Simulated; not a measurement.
# Er4In2Ge4, a composed functional: a self-consistent calculation at fixed positions

Program: an electronic-structure code (development build), plane waves with its own PAW datasets. The cell is a known structure type with other elements put in, at an estimated volume. It was generated, and needn't be a real material.

## Input

Lengths are in Å, energies in eV and positions fractional. Keys for the starting density, mixing and convergence are left out.

```yaml
crystal:
  lattice:
    - [7.25183315, 0.0, 0.0]
    - [0.0, 7.25183315, 0.0]
    - [0.0, 0.0, 4.17913631]
  atoms:
    - { symbol: Er, position: [0.17858, 0.67858, 0.5] }
    - { symbol: Er, position: [0.32142, 0.17858, 0.5] }
    - { symbol: Er, position: [0.82142, 0.32142, 0.5] }
    - { symbol: Er, position: [0.67858, 0.82142, 0.5] }
    - { symbol: In, position: [0.0, 0.0, 0.0] }
    - { symbol: In, position: [0.5, 0.5, 0.0] }
    - { symbol: Ge, position: [0.37909, 0.87909, 0.0] }
    - { symbol: Ge, position: [0.12091, 0.37909, 0.0] }
    - { symbol: Ge, position: [0.62091, 0.12091, 0.0] }
    - { symbol: Ge, position: [0.87909, 0.62091, 0.0] }
kpoints:
  mp_grid: { grid: [3, 3, 4], shift: [0.0, 0.0, 0.5] }
magnetization:
  spin_polarized: false
scf:
  occupations: { method: fermi_dirac }
  lower_state_search: "off"
hamiltonian:
  pseudopotentials: { kind: paw }
  xc: { exchange: { b88: 0.78, rpw86: 0.22 }, correlation: pbe }
basis:
  ecutwfc: 420
```

## Result

- Free energy: -76997.5203 eV per cell, -7699.7520 eV per atom (its zero depends on the PAW datasets)
- Energy extrapolated to zero smearing: -76996.4249 eV per cell
- Valence electrons: 170
- k-points at the start of the run: 6
- Spin: not polarised

Electrons near each atom are the smooth valence density's integral over a sphere (radii in Å: Er 1.40, In 1.40, Ge 1.40). The spheres may overlap, only waves up to 11 Å⁻¹ are summed, and the values aren't ionic charges.

| Atom | Electrons |
|---|---|
| Er 1 | 20.04 |
| Er 2 | 20.04 |
| Er 3 | 20.04 |
| Er 4 | 20.04 |
| In 5 | 11.46 |
| In 6 | 11.46 |
| Ge 7 | 13.16 |
| Ge 8 | 13.16 |
| Ge 9 | 13.16 |
| Ge 10 | 13.16 |

Long-wave Fourier components of the smooth valence density, as its integral over the cell times exp(-iG·r), in electrons:

| h k l | d, Å | Re | Im |
|---|---|---|---|
| 1 1 0 | 5.128 | -18.5 | 0.00 |
| 1 -1 0 | 5.128 | -18.5 | 0.00 |
| 0 0 1 | 4.179 | -4.89 | 0.00 |
| 0 2 0 | 3.626 | -20.7 | 0.00 |
| 2 0 0 | 3.626 | -20.7 | 0.00 |
| 1 2 0 | 3.243 | -14.9 | 0.00 |
| 1 -2 0 | 3.243 | 14.9 | 0.00 |
| 2 1 0 | 3.243 | 14.9 | 0.00 |
| 2 -1 0 | 3.243 | -14.9 | 0.00 |
| 1 1 1 | 3.240 | 6.34 | 0.00 |
| 1 1 -1 | 3.240 | 6.34 | 0.00 |
| 1 -1 1 | 3.240 | 6.34 | 0.00 |
| 1 -1 -1 | 3.240 | 6.34 | 0.00 |
| 0 2 1 | 2.739 | 49.8 | 0.00 |

This state isn't known to be the ground state.
